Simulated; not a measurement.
# TmHf7O16, PBE +U: a self-consistent calculation at fixed positions

Program: an electronic-structure code (development build), plane waves with its own PAW datasets. The cell is a crystal's, with a point defect. It was generated, and needn't be a real material.

## Input

Lengths are in Å, energies in eV and positions fractional. Keys for the starting density, mixing and convergence are left out.

```yaml
crystal:
  lattice:
    - [0.0, 5.1126313, 5.1126313]
    - [5.1126313, 0.0, 5.1126313]
    - [5.1126313, 5.1126313, 0.0]
  atoms:
    - { symbol: Tm, position: [0.0, 0.0, 0.0], spin: 2.0 }
    - { symbol: Hf, position: [0.0, 0.0, 0.5] }
    - { symbol: Hf, position: [0.0, 0.5, 0.0] }
    - { symbol: Hf, position: [0.0, 0.5, 0.5] }
    - { symbol: Hf, position: [0.5, 0.0, 0.0] }
    - { symbol: Hf, position: [0.5, 0.0, 0.5] }
    - { symbol: Hf, position: [0.5, 0.5, 0.0] }
    - { symbol: Hf, position: [0.5, 0.5, 0.5] }
    - { symbol: O, position: [0.127148739, 0.127148739, 0.127148739] }
    - { symbol: O, position: [0.127148739, 0.127148739, 0.618553784] }
    - { symbol: O, position: [0.127148739, 0.618553784, 0.127148739] }
    - { symbol: O, position: [0.125, 0.625, 0.625] }
    - { symbol: O, position: [0.618553784, 0.127148739, 0.127148739] }
    - { symbol: O, position: [0.625, 0.125, 0.625] }
    - { symbol: O, position: [0.625, 0.625, 0.125] }
    - { symbol: O, position: [0.625, 0.625, 0.625] }
    - { symbol: O, position: [0.375, 0.375, 0.375] }
    - { symbol: O, position: [0.375, 0.375, 0.875] }
    - { symbol: O, position: [0.375, 0.875, 0.375] }
    - { symbol: O, position: [0.381446216, 0.872851261, 0.872851261] }
    - { symbol: O, position: [0.875, 0.375, 0.375] }
    - { symbol: O, position: [0.872851261, 0.381446216, 0.872851261] }
    - { symbol: O, position: [0.872851261, 0.872851261, 0.381446216] }
    - { symbol: O, position: [0.872851261, 0.872851261, 0.872851261] }
kpoints:
  mp_grid: { grid: [3, 3, 3], shift: [0.0, 0.0, 0.0] }
magnetization:
  spin_polarized: true
scf:
  occupations: { method: fermi_dirac }
hamiltonian:
  pseudopotentials: { kind: paw }
  xc: pbe
  hubbard:
    projectors: all-electron-ortho-atomic
    sites: [{ species: Tm, l: f, u_eff: 5.2 }]
basis:
  ecutwfc: 420
total_charge: -1
```

## Result

- Free energy: -132063.0378 eV per cell, -5502.6266 eV per atom (its zero depends on the PAW datasets)
- Energy extrapolated to zero smearing: -132063.0378 eV per cell
- Valence electrons: 302
- k-points at the start of the run: 14 (the crystal's symmetry wasn't imposed)
- Spin: collinear

Electrons near each atom are the smooth valence density's integral over a sphere (radii in Å: Tm 1.40, Hf 1.40, O 0.95). The spheres may overlap, only waves up to 11 Å⁻¹ are summed, and the values aren't ionic charges. The spin moments are the program's own, from other spheres that don't overlap.

| Atom | Electrons | Spin moment, μB |
|---|---|---|
| Tm 1 | 21.13 | 1.94 |
| Hf 2 | 24.12 | 0.00 |
| Hf 3 | 24.12 | 0.00 |
| Hf 4 | 24.12 | 0.00 |
| Hf 5 | 24.12 | 0.00 |
| Hf 6 | 24.12 | 0.00 |
| Hf 7 | 24.12 | 0.00 |
| Hf 8 | 24.09 | 0.00 |
| O 9 | 5.81 | 0.01 |
| O 10 | 5.81 | 0.01 |
| O 11 | 5.81 | 0.01 |
| O 12 | 5.82 | 0.00 |
| O 13 | 5.81 | 0.01 |
| O 14 | 5.82 | 0.00 |
| O 15 | 5.82 | 0.00 |
| O 16 | 5.82 | 0.00 |
| O 17 | 5.82 | 0.00 |
| O 18 | 5.82 | 0.00 |
| O 19 | 5.82 | 0.00 |
| O 20 | 5.81 | 0.01 |
| O 21 | 5.82 | 0.00 |
| O 22 | 5.81 | 0.01 |
| O 23 | 5.81 | 0.01 |
| O 24 | 5.81 | 0.01 |

Eigenvalues of the Hubbard occupation matrices (spin up; spin down):

- Tm 1 4f: 1.00 1.00 1.00 1.00 1.00 1.00 1.00; 0.01 0.06 1.00 1.00 1.00 1.00 1.00

Long-wave Fourier components of the smooth valence density, as its integral over the cell times exp(-iG·r), in electrons:

| h k l | d, Å | Re | Im |
|---|---|---|---|
| 0 0 1 | 5.904 | -3.15 | 0.00 |
| 0 1 0 | 5.904 | -3.15 | 0.00 |
| 1 0 0 | 5.904 | -3.15 | 0.00 |
| 1 1 1 | 5.904 | -3.15 | 0.00 |
| 0 1 1 | 5.113 | -3.64 | 0.00 |
| 1 0 1 | 5.113 | -3.64 | 0.00 |
| 1 1 0 | 5.113 | -3.64 | 0.00 |
| 0 1 -1 | 3.615 | -1.92 | 0.00 |
| 1 0 -1 | 3.615 | -1.91 | 0.00 |
| 1 1 2 | 3.615 | -1.91 | 0.00 |
| 1 2 1 | 3.615 | -1.92 | 0.00 |
| 1 -1 0 | 3.615 | -1.92 | 0.00 |
| 2 1 1 | 3.615 | -1.91 | 0.00 |
| 0 1 2 | 3.083 | -1.91 | 0.00 |

This state isn't known to be the ground state. An open f shell has many self-consistent states, and a run often ends in a higher one.
